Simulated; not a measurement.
# In2Tb4, r2SCAN: a self-consistent calculation at fixed positions

Program: an electronic-structure code (development build), plane waves with its own PAW datasets. The cell matches entry 1539393 of the Crystallography Open Database, at 1.041 times its volume per atom.

## Input

Lengths are in Å, energies in eV and positions fractional. Keys for the starting density, mixing and convergence are left out.

```yaml
crystal:
  lattice:
    - [5.43248478, 0.0, 0.0]
    - [-2.71624239, 4.70467371, 0.0]
    - [0.0, 0.0, 6.80074121]
  atoms:
    - { symbol: In, position: [0.3333, 0.6667, 0.25], spin: 0.0 }
    - { symbol: In, position: [0.6666, 0.3333, 0.75], spin: 0.0 }
    - { symbol: Tb, position: [0.3333, 0.6667, 0.75], spin: 6.0 }
    - { symbol: Tb, position: [0.6666, 0.3333, 0.25], spin: 6.0 }
    - { symbol: Tb, position: [0.0, 0.0, 0.0], spin: 6.0 }
    - { symbol: Tb, position: [0.0, 0.0, 0.5], spin: 6.0 }
kpoints:
  mp_grid: { grid: [4, 4, 3], shift: [0.0, 0.0, 0.5] }
magnetization:
  spin_polarized: true
scf:
  occupations: { method: gaussian, width: 0.0438 }
hamiltonian:
  pseudopotentials: { kind: paw }
  xc: r2scan
basis:
  ecutwfc: 500
```

## Result

- Free energy: -51054.2099 eV per cell, -8509.0350 eV per atom (its zero depends on the PAW datasets)
- Energy extrapolated to zero smearing: -51054.2064 eV per cell
- Valence electrons: 102
- k-points at the start of the run: 14
- Spin: collinear
- Total spin moment of the cell: about 26.1 μB

Electrons near each atom are the smooth valence density's integral over a sphere (radii in Å: In 1.40, Tb 1.40). The spheres may overlap, only waves up to 11 Å⁻¹ are summed, and the values aren't ionic charges. The spin moments are the program's own, from other spheres that don't overlap.

| Atom | Electrons | Spin moment, μB |
|---|---|---|
| In 1 | 11.57 | -0.13 |
| In 2 | 11.57 | -0.13 |
| Tb 3 | 16.68 | 6.18 |
| Tb 4 | 16.68 | 6.18 |
| Tb 5 | 16.68 | 6.39 |
| Tb 6 | 16.68 | 6.39 |

Long-wave Fourier components of the smooth valence density, as its integral over the cell times exp(-iG·r), in electrons:

| h k l | d, Å | Re | Im |
|---|---|---|---|
| 0 1 0 | 4.705 | 4.69 | 0.00 |
| 1 0 0 | 4.705 | 4.67 | -0.01 |
| 1 -1 0 | 4.705 | 4.67 | -0.01 |
| 0 1 1 | 3.869 | -7.47 | 0.00 |
| 0 1 -1 | 3.869 | 7.47 | 0.00 |
| 1 0 1 | 3.869 | 7.47 | 0.00 |
| 1 0 -1 | 3.869 | -7.47 | 0.00 |
| 1 -1 1 | 3.869 | -7.47 | 0.00 |
| 1 -1 -1 | 3.869 | 7.47 | 0.00 |
| 0 0 2 | 3.400 | -16.9 | 0.00 |
| 0 1 2 | 2.756 | 39.0 | 0.00 |
| 0 1 -2 | 2.756 | 39.0 | 0.00 |
| 1 0 2 | 2.756 | 39.0 | 0.00 |
| 1 0 -2 | 2.756 | 39.0 | 0.00 |

This state isn't known to be the ground state. An open f shell has many self-consistent states, and a run often ends in a higher one.
